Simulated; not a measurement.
# Cs2Gd2Ag2Se6, r2SCAN: a self-consistent calculation at fixed positions

Program: an electronic-structure code (development build), plane waves with its own PAW datasets. The cell is a known structure type with other elements put in, then strained and with its atoms displaced. It was generated, and needn't be a real material.

## Input

Lengths are in Å, energies in eV and positions fractional. Keys for the starting density, mixing and convergence are left out.

```yaml
crystal:
  lattice:
    - [4.275455, 0.010778, 0.018749]
    - [2.117346, -8.002991, 0.003795]
    - [-0.049516, -0.007793, -11.36255]
  atoms:
    - { symbol: Cs, position: [0.727344, 0.488932, 0.751877] }
    - { symbol: Cs, position: [0.259637, 0.4795, 0.267418] }
    - { symbol: Gd, position: [0.016023, 0.979696, 0.994046] }
    - { symbol: Gd, position: [0.072649, 0.001, 0.477632] }
    - { symbol: Ag, position: [0.469682, 0.097759, 0.729828] }
    - { symbol: Ag, position: [0.51655, 0.905143, 0.237483] }
    - { symbol: Se, position: [0.304558, 0.263608, 0.91664] }
    - { symbol: Se, position: [0.663583, 0.746053, 0.438293] }
    - { symbol: Se, position: [0.58317, 0.790738, 0.081881] }
    - { symbol: Se, position: [0.326666, 0.282933, 0.575892] }
    - { symbol: Se, position: [0.06484, 0.888797, 0.742055] }
    - { symbol: Se, position: [0.01198, 0.117614, 0.275898] }
kpoints:
  mp_grid: { grid: [4, 3, 2], shift: [0.5, 0.5, 0.5] }
magnetization:
  spin_polarized: false
scf:
  occupations: { method: cold, width: 0.0319 }
hamiltonian:
  pseudopotentials: { kind: paw }
  xc: r2scan
basis:
  ecutwfc: 500
```

## Result

- Free energy: -78135.4767 eV per cell, -6511.2897 eV per atom (its zero depends on the PAW datasets)
- Energy extrapolated to zero smearing: -78135.4759 eV per cell
- Valence electrons: 188
- k-points at the start of the run: 12
- Spin: not polarised

Electrons near each atom are the smooth valence density's integral over a sphere (radii in Å: Cs 1.40, Gd 1.40, Ag 1.40, Se 1.40). The spheres may overlap, only waves up to 11 Å⁻¹ are summed, and the values aren't ionic charges.

| Atom | Electrons |
|---|---|
| Cs 1 | 6.70 |
| Cs 2 | 6.68 |
| Gd 3 | 15.71 |
| Gd 4 | 15.82 |
| Ag 5 | 18.21 |
| Ag 6 | 18.69 |
| Se 7 | 14.99 |
| Se 8 | 15.02 |
| Se 9 | 15.84 |
| Se 10 | 15.10 |
| Se 11 | 14.98 |
| Se 12 | 15.23 |

Long-wave Fourier components of the smooth valence density, as its integral over the cell times exp(-iG·r), in electrons:

| h k l | d, Å | Re | Im |
|---|---|---|---|
| 0 0 1 | 11.362 | -6.06 | -0.17 |
| 0 1 0 | 8.008 | 68.5 | -0.34 |
| 0 1 1 | 6.550 | 29.2 | -1.04 |
| 0 1 -1 | 6.542 | -23.4 | 9.29 |
| 0 0 2 | 5.681 | -10.7 | 1.67 |
| 0 1 2 | 4.636 | -2.65 | 3.34 |
| 0 1 -2 | 4.631 | -13.8 | 6.23 |
| 1 0 0 | 4.136 | -9.61 | -20.6 |
| 1 1 0 | 4.125 | -22.1 | -14.7 |
| 0 2 0 | 4.004 | -0.12 | 17.5 |
| 1 0 -1 | 3.897 | -19.5 | -0.16 |
| 1 1 -1 | 3.888 | 31.6 | -0.22 |
| 1 0 1 | 3.876 | 14.2 | 1.71 |
| 1 1 1 | 3.868 | -29.7 | 2.72 |

This state isn't known to be the ground state.
